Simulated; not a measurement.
# Zr4Re8, PBE: a self-consistent calculation at fixed positions

Program: an electronic-structure code (development build), plane waves with its own PAW datasets. The cell is strained, with displaced atoms. It was generated, and needn't be a real material.

## Input

Lengths are in Å, energies in eV and positions fractional. Keys for the starting density, mixing and convergence are left out.

```yaml
crystal:
  lattice:
    - [5.550511, -0.060849, -0.108866]
    - [-2.827952, 4.367193, 0.041357]
    - [-0.177815, -0.024661, 9.111443]
  atoms:
    - { symbol: Zr, position: [0.325414, 0.681901, 0.057177] }
    - { symbol: Zr, position: [0.689172, 0.361462, 0.562999] }
    - { symbol: Zr, position: [0.355761, 0.663362, 0.438246] }
    - { symbol: Zr, position: [0.651449, 0.320769, 0.915638] }
    - { symbol: Re, position: [0.820727, 0.688919, 0.250965] }
    - { symbol: Re, position: [0.144493, 0.838756, 0.756638] }
    - { symbol: Re, position: [0.33546, 0.176344, 0.248956] }
    - { symbol: Re, position: [0.195129, 0.365734, 0.742307] }
    - { symbol: Re, position: [0.834003, 0.165372, 0.253595] }
    - { symbol: Re, position: [0.639417, 0.831311, 0.738063] }
    - { symbol: Re, position: [0.993543, 0.009887, 0.978479] }
    - { symbol: Re, position: [0.997353, 0.986527, 0.50338] }
kpoints:
  mp_grid: { grid: [4, 4, 2], shift: [0.0, 0.0, 0.0] }
magnetization:
  spin_polarized: false
scf:
  occupations: { method: fermi_dirac }
  lower_state_search: "off"
hamiltonian:
  pseudopotentials: { kind: paw }
  xc: pbe
basis:
  ecutwfc: 420
```

## Result

- Free energy: -103682.2771 eV per cell, -8640.1898 eV per atom (its zero depends on the PAW datasets)
- Energy extrapolated to zero smearing: -103682.1137 eV per cell
- Valence electrons: 168
- k-points at the start of the run: 20
- Spin: not polarised

Electrons near each atom are the smooth valence density's integral over a sphere (radii in Å: Zr 1.40, Re 1.40). The spheres may overlap, only waves up to 11 Å⁻¹ are summed, and the values aren't ionic charges.

| Atom | Electrons |
|---|---|
| Zr 1 | 9.93 |
| Zr 2 | 10.03 |
| Zr 3 | 10.00 |
| Zr 4 | 10.01 |
| Re 5 | 13.91 |
| Re 6 | 13.92 |
| Re 7 | 13.73 |
| Re 8 | 14.05 |
| Re 9 | 13.74 |
| Re 10 | 13.99 |
| Re 11 | 13.71 |
| Re 12 | 13.80 |

Long-wave Fourier components of the smooth valence density, as its integral over the cell times exp(-iG·r), in electrons:

| h k l | d, Å | Re | Im |
|---|---|---|---|
| 0 0 1 | 9.106 | -2.12 | 3.90 |
| 1 -1 0 | 4.723 | 20.4 | 2.02 |
| 1 0 0 | 4.624 | 13.9 | 0.59 |
| 0 0 2 | 4.553 | -23.0 | 2.96 |
| 0 1 0 | 4.336 | 15.8 | 2.69 |
| 1 -1 -1 | 4.244 | 3.13 | 0.89 |
| 1 0 -1 | 4.184 | -8.80 | -2.86 |
| 1 -1 1 | 4.142 | -8.38 | -2.08 |
| 1 0 1 | 4.064 | 9.13 | -2.44 |
| 0 1 -1 | 3.925 | 10.5 | 0.20 |
| 0 1 1 | 3.905 | -5.47 | -3.21 |
| 1 -1 -2 | 3.328 | -3.74 | -0.95 |
| 1 0 -2 | 3.304 | 2.89 | -1.09 |
| 1 -1 2 | 3.230 | 0.45 | 1.36 |

This state isn't known to be the ground state.
